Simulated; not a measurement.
# Sr2Cl2F2, PBEsol: a self-consistent calculation at fixed positions

Program: an electronic-structure code (development build), plane waves with its own PAW datasets. The cell is a known structure type with other elements put in, then strained and with its atoms displaced. It was generated, and needn't be a real material.

## Input

Lengths are in Å, energies in eV and positions fractional. Keys for the starting density, mixing and convergence are left out.

```yaml
crystal:
  lattice:
    - [4.254442, 0.003581, 0.004808]
    - [0.003581, 4.185996, -0.0232]
    - [0.008475, -0.040898, 7.452144]
  atoms:
    - { symbol: Sr, position: [0.984413, 0.502554, 0.210786] }
    - { symbol: Sr, position: [0.516011, 0.029857, 0.797444] }
    - { symbol: Cl, position: [0.979906, 0.480286, 0.656055] }
    - { symbol: Cl, position: [0.496779, 0.991734, 0.347691] }
    - { symbol: F, position: [0.484789, 0.528013, 0.99411] }
    - { symbol: F, position: [0.991546, 0.96966, 0.987943] }
kpoints:
  mp_grid: { grid: [4, 4, 3], shift: [0.5, 0.5, 0.5] }
magnetization:
  spin_polarized: false
scf:
  occupations: { method: fermi_dirac }
  lower_state_search: "off"
hamiltonian:
  pseudopotentials: { kind: paw }
  xc: pbesol
basis:
  ecutwfc: 420
```

## Result

- Free energy: -10720.4560 eV per cell, -1786.7427 eV per atom (its zero depends on the PAW datasets)
- Energy extrapolated to zero smearing: -10720.4560 eV per cell
- Valence electrons: 48
- k-points at the start of the run: 24
- Spin: not polarised

Electrons near each atom are the smooth valence density's integral over a sphere (radii in Å: Sr 1.40, Cl 1.28, F 0.96). The spheres may overlap, only waves up to 11 Å⁻¹ are summed, and the values aren't ionic charges.

| Atom | Electrons |
|---|---|
| Sr 1 | 7.93 |
| Sr 2 | 7.97 |
| Cl 3 | 6.21 |
| Cl 4 | 6.20 |
| F 5 | 6.68 |
| F 6 | 6.68 |

Long-wave Fourier components of the smooth valence density, as its integral over the cell times exp(-iG·r), in electrons:

| h k l | d, Å | Re | Im |
|---|---|---|---|
| 0 0 1 | 7.452 | 11.0 | 0.78 |
| 1 0 0 | 4.254 | -0.03 | 1.55 |
| 0 1 0 | 4.186 | -0.09 | 0.86 |
| 0 0 2 | 3.726 | -0.95 | 1.96 |
| 1 0 1 | 3.698 | -0.75 | -3.48 |
| 1 0 -1 | 3.691 | 0.38 | 3.02 |
| 0 1 -1 | 3.667 | -1.51 | -1.55 |
| 0 1 1 | 3.632 | 1.77 | 5.75 |
| 1 1 0 | 2.986 | -5.06 | 0.69 |
| 1 -1 0 | 2.981 | -5.38 | -0.09 |
| 1 0 2 | 2.806 | 0.02 | -11.0 |
| 1 0 -2 | 2.800 | -0.75 | 8.78 |
| 0 1 -2 | 2.798 | 0.61 | -8.01 |
| 1 1 -1 | 2.778 | 12.8 | 0.86 |

This state isn't known to be the ground state.
